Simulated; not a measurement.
# Zr2Cl6, PBE: a self-consistent calculation at fixed positions

Program: an electronic-structure code (development build), plane waves with its own PAW datasets. The cell is a known structure type with other elements put in, at an estimated volume. It was generated, and needn't be a real material.

## Input

Lengths are in Å, energies in eV and positions fractional. Keys for the starting density, mixing and convergence are left out.

```yaml
crystal:
  lattice:
    - [3.185082, 5.51672, 0.0]
    - [-3.185082, 5.51672, 0.0]
    - [0.0, 0.0, 5.834192]
  atoms:
    - { symbol: Zr, position: [0.0, 0.0, 0.0] }
    - { symbol: Zr, position: [0.0, 0.0, 0.5] }
    - { symbol: Cl, position: [0.325, 0.675, 0.25] }
    - { symbol: Cl, position: [0.325, 0.0, 0.75] }
    - { symbol: Cl, position: [0.0, 0.325, 0.25] }
    - { symbol: Cl, position: [0.675, 0.325, 0.75] }
    - { symbol: Cl, position: [0.675, 0.0, 0.25] }
    - { symbol: Cl, position: [0.0, 0.675, 0.75] }
kpoints:
  mp_grid: { grid: [3, 3, 3], shift: [0.0, 0.0, 0.5] }
magnetization:
  spin_polarized: false
scf:
  occupations: { method: gaussian, width: 0.0482 }
  lower_state_search: "off"
hamiltonian:
  pseudopotentials: { kind: paw }
  xc: pbe
basis:
  ecutwfc: 420
```

## Result

- Free energy: -14858.3226 eV per cell, -1857.2903 eV per atom (its zero depends on the PAW datasets)
- Energy extrapolated to zero smearing: -14858.3085 eV per cell
- Valence electrons: 66
- k-points at the start of the run: 6
- Spin: not polarised

Electrons near each atom are the smooth valence density's integral over a sphere (radii in Å: Zr 1.40, Cl 1.28). The spheres may overlap, only waves up to 11 Å⁻¹ are summed, and the values aren't ionic charges.

| Atom | Electrons |
|---|---|
| Zr 1 | 10.15 |
| Zr 2 | 10.15 |
| Cl 3 | 6.26 |
| Cl 4 | 6.26 |
| Cl 5 | 6.26 |
| Cl 6 | 6.26 |
| Cl 7 | 6.26 |
| Cl 8 | 6.26 |

Long-wave Fourier components of the smooth valence density, as its integral over the cell times exp(-iG·r), in electrons:

| h k l | d, Å | Re | Im |
|---|---|---|---|
| 0 1 0 | 5.517 | 19.6 | 0.00 |
| 1 0 0 | 5.517 | 19.6 | 0.00 |
| 1 1 0 | 5.517 | 19.6 | 0.00 |
| 1 2 0 | 3.185 | 1.47 | 0.00 |
| 1 -1 0 | 3.185 | 1.47 | 0.00 |
| 2 1 0 | 3.185 | 1.47 | 0.00 |
| 0 0 2 | 2.917 | -9.11 | 0.00 |
| 1 2 1 | 2.796 | 16.3 | 0.00 |
| 1 2 -1 | 2.796 | -16.3 | 0.00 |
| 1 -1 1 | 2.796 | 16.3 | 0.00 |
| 1 -1 -1 | 2.796 | -16.3 | 0.00 |
| 2 1 1 | 2.796 | -16.3 | 0.00 |
| 2 1 -1 | 2.796 | 16.3 | 0.00 |
| 0 2 0 | 2.758 | 9.50 | 0.00 |

This state isn't known to be the ground state.
